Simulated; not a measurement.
# Ni2TiSb2, PBE: a self-consistent calculation at fixed positions

Program: an electronic-structure code (development build), plane waves with its own PAW datasets. The cell is a known structure type with other elements put in, then strained and with its atoms displaced. It was generated, and needn't be a real material.

## Input

Lengths are in Å, energies in eV and positions fractional. Keys for the starting density, mixing and convergence are left out.

```yaml
crystal:
  lattice:
    - [0.012006, 3.980635, 0.034372]
    - [4.025146, 0.012006, -0.002406]
    - [2.021487, 1.954742, -4.834943]
  atoms:
    - { symbol: Ni, position: [0.664201, 0.223244, 0.5432] }
    - { symbol: Ni, position: [0.302674, 0.7348, 0.478425] }
    - { symbol: Ti, position: [0.025537, 0.058163, 0.995876] }
    - { symbol: Sb, position: [0.422679, 0.374563, 0.23036] }
    - { symbol: Sb, position: [0.624935, 0.640268, 0.725575] }
kpoints:
  mp_grid: { grid: [5, 5, 4], shift: [0.0, 0.5, 0.5] }
magnetization:
  spin_polarized: false
scf:
  occupations: { method: fermi_dirac }
  lower_state_search: "off"
hamiltonian:
  pseudopotentials: { kind: paw }
  xc: pbe
basis:
  ecutwfc: 420
```

## Result

- Free energy: -27144.9444 eV per cell, -5428.9889 eV per atom (its zero depends on the PAW datasets)
- Energy extrapolated to zero smearing: -27144.8964 eV per cell
- Valence electrons: 78
- k-points at the start of the run: 50
- Spin: not polarised

Electrons near each atom are the smooth valence density's integral over a sphere (radii in Å: Ni 1.38, Ti 1.40, Sb 1.40). The spheres may overlap, only waves up to 11 Å⁻¹ are summed, and the values aren't ionic charges.

| Atom | Electrons |
|---|---|
| Ni 1 | 18.61 |
| Ni 2 | 18.49 |
| Ti 3 | 10.73 |
| Sb 4 | 13.78 |
| Sb 5 | 14.07 |

Long-wave Fourier components of the smooth valence density, as its integral over the cell times exp(-iG·r), in electrons:

| h k l | d, Å | Re | Im |
|---|---|---|---|
| 0 0 1 | 4.850 | -22.1 | 2.35 |
| 0 1 1 | 3.719 | -2.17 | -3.93 |
| 0 1 0 | 3.716 | -4.95 | -2.30 |
| 1 0 0 | 3.705 | -20.7 | -0.20 |
| 1 0 1 | 3.660 | 3.19 | -0.76 |
| 1 1 1 | 2.839 | -2.43 | -8.68 |
| 1 -1 0 | 2.822 | -1.25 | 0.42 |
| 1 0 -1 | 2.531 | 29.7 | -1.23 |
| 0 1 2 | 2.522 | 7.10 | 0.47 |
| 0 1 -1 | 2.519 | 11.1 | -5.70 |
| 1 0 2 | 2.489 | 17.6 | 0.93 |
| 1 1 0 | 2.462 | 27.9 | 1.73 |
| 1 -1 -1 | 2.453 | 28.7 | 1.25 |
| 1 1 2 | 2.438 | 27.6 | -0.51 |

This state isn't known to be the ground state.
